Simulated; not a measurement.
# Ta4S9SeNi2, a composed functional: a self-consistent calculation at fixed positions

Program: an electronic-structure code (development build), plane waves with its own PAW datasets. The cell is a crystal's, with a point defect. It was generated, and needn't be a real material.

## Input

Lengths are in Å, energies in eV and positions fractional. Keys for the starting density, mixing and convergence are left out.

```yaml
crystal:
  lattice:
    - [3.308089, 0.012159, 0.030251]
    - [1.631708, -6.287788, 0.018819]
    - [-0.135386, 0.008998, -15.052231]
  atoms:
    - { symbol: Ta, position: [0.743643, 0.592048, 0.888167] }
    - { symbol: Ta, position: [0.222475, 0.46281, 0.383891] }
    - { symbol: Ta, position: [0.400271, 0.416688, 0.111026] }
    - { symbol: Ta, position: [0.751552, 0.579216, 0.609729] }
    - { symbol: S, position: [0.792851, 0.355446, 0.742976] }
    - { symbol: S, position: [0.152803, 0.645313, 0.241123] }
    - { symbol: Se, position: [0.327126, 0.295098, 0.952225] }
    - { symbol: S, position: [0.640356, 0.715398, 0.44755] }
    - { symbol: S, position: [0.659089, 0.71479, 0.056002] }
    - { symbol: S, position: [0.334623, 0.316793, 0.565041] }
    - { symbol: S, position: [0.044209, 0.85468, 0.860395] }
    - { symbol: S, position: [0.887266, 0.199012, 0.359674] }
    - { symbol: S, position: [0.930812, 0.142842, 0.148297] }
    - { symbol: S, position: [0.071992, 0.838326, 0.645629] }
    - { symbol: Ni, position: [0.220925, 0.604488, 0.759584] }
    - { symbol: Ni, position: [0.729883, 0.43487, 0.250559] }
kpoints:
  mp_grid: { grid: [6, 3, 2], shift: [0.0, 0.0, 0.5] }
magnetization:
  spin_polarized: false
scf:
  occupations: { method: cold, width: 0.0102 }
  lower_state_search: "off"
hamiltonian:
  pseudopotentials: { kind: paw }
  xc:
    exchange: { pbe: { weight: 1.0, kappa: 0.656, mu: 0.2006 } }
    correlation: pbe
total_charge: 1
basis:
  ecutwfc: 420
```

## Result

- Free energy: -64816.3561 eV per cell, -4051.0223 eV per atom (its zero depends on the PAW datasets)
- Energy extrapolated to zero smearing: -64816.3560 eV per cell
- Valence electrons: 157
- k-points at the start of the run: 18
- Spin: not polarised

Electrons near each atom are the smooth valence density's integral over a sphere (radii in Å: Ta 1.40, S 1.32, Se 1.40, Ni 1.38). The spheres may overlap, only waves up to 11 Å⁻¹ are summed, and the values aren't ionic charges.

| Atom | Electrons |
|---|---|
| Ta 1 | 11.34 |
| Ta 2 | 11.37 |
| Ta 3 | 11.39 |
| Ta 4 | 11.37 |
| S 5 | 5.40 |
| S 6 | 5.68 |
| Se 7 | 15.12 |
| S 8 | 5.39 |
| S 9 | 5.27 |
| S 10 | 5.38 |
| S 11 | 5.54 |
| S 12 | 5.51 |
| S 13 | 5.38 |
| S 14 | 5.49 |
| Ni 15 | 18.32 |
| Ni 16 | 18.63 |

Long-wave Fourier components of the smooth valence density, as its integral over the cell times exp(-iG·r), in electrons:

| h k l | d, Å | Re | Im |
|---|---|---|---|
| 0 0 1 | 15.050 | 10.8 | 2.64 |
| 0 0 2 | 7.525 | -17.9 | 5.90 |
| 0 1 0 | 6.294 | -70.9 | -2.43 |
| 0 1 -1 | 5.809 | 24.1 | -11.7 |
| 0 1 1 | 5.804 | -25.3 | -6.51 |
| 0 0 3 | 5.017 | 4.28 | 8.37 |
| 0 1 -2 | 4.831 | 17.8 | -5.82 |
| 0 1 2 | 4.825 | 20.4 | -12.8 |
| 0 1 -3 | 3.925 | -12.1 | -4.68 |
| 0 1 3 | 3.921 | 8.29 | -12.5 |
| 0 0 4 | 3.763 | -1.45 | 5.15 |
| 0 1 -4 | 3.231 | -18.5 | -3.76 |
| 0 1 4 | 3.228 | -1.71 | 0.60 |
| 1 0 0 | 3.205 | -1.49 | -3.23 |

This state isn't known to be the ground state.
